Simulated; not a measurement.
# Li2PbCd, a composed functional: a self-consistent calculation at fixed positions

Program: an electronic-structure code (development build), plane waves with its own PAW datasets. The cell is strained, with displaced atoms. It was generated, and needn't be a real material.

## Input

Lengths are in Å, energies in eV and positions fractional. Keys for the starting density, mixing and convergence are left out.

```yaml
crystal:
  lattice:
    - [0.001591, 3.363258, 3.354768]
    - [3.354857, 0.012202, 3.344156]
    - [3.364086, 3.361875, 0.002973]
  atoms:
    - { symbol: Li, position: [0.24171, 0.24423, 0.244508] }
    - { symbol: Pb, position: [0.050761, 0.986937, 0.997861] }
    - { symbol: Cd, position: [0.779154, 0.802721, 0.680546] }
    - { symbol: Li, position: [0.498187, 0.510007, 0.45339] }
kpoints:
  mp_grid: { grid: [5, 5, 5], shift: [0.0, 0.5, 0.5] }
magnetization:
  spin_polarized: false
scf:
  occupations: { method: methfessel_paxton, width: 0.0372 }
  lower_state_search: "off"
hamiltonian:
  pseudopotentials: { kind: paw }
  xc:
    exchange: { pbe: { weight: 1.0, kappa: 0.885, mu: 0.2447 } }
    correlation: lyp
basis:
  ecutwfc: 420
```

## Result

- Free energy: -20620.3457 eV per cell, -5155.0864 eV per atom (its zero depends on the PAW datasets)
- Energy extrapolated to zero smearing: -20620.3457 eV per cell
- Valence electrons: 40
- k-points at the start of the run: 63
- Spin: not polarised

Electrons near each atom are the smooth valence density's integral over a sphere (radii in Å: Li 1.40, Pb 1.40, Cd 1.40). The spheres may overlap, only waves up to 11 Å⁻¹ are summed, and the values aren't ionic charges.

| Atom | Electrons |
|---|---|
| Li 1 | 2.69 |
| Pb 2 | 12.28 |
| Cd 3 | 18.91 |
| Li 4 | 2.63 |

Long-wave Fourier components of the smooth valence density, as its integral over the cell times exp(-iG·r), in electrons:

| h k l | d, Å | Re | Im |
|---|---|---|---|
| 1 1 1 | 3.880 | 5.70 | -16.0 |
| 1 0 0 | 3.877 | 9.85 | 10.2 |
| 0 0 1 | 3.875 | 0.97 | 11.5 |
| 0 1 0 | 3.861 | 12.4 | 13.5 |
| 0 1 1 | 3.359 | -6.06 | -0.39 |
| 1 0 1 | 3.356 | -6.07 | -5.72 |
| 1 1 0 | 3.348 | -4.40 | 4.86 |
| 1 1 2 | 2.378 | 18.8 | 3.85 |
| 2 1 1 | 2.375 | 18.6 | -4.99 |
| 1 0 -1 | 2.374 | 17.5 | -8.67 |
| 1 -1 0 | 2.370 | 19.3 | -0.35 |
| 1 2 1 | 2.368 | 18.8 | -4.64 |
| 0 1 -1 | 2.366 | 16.5 | -7.89 |
| 2 1 2 | 2.027 | 1.08 | 4.79 |

This state isn't known to be the ground state.
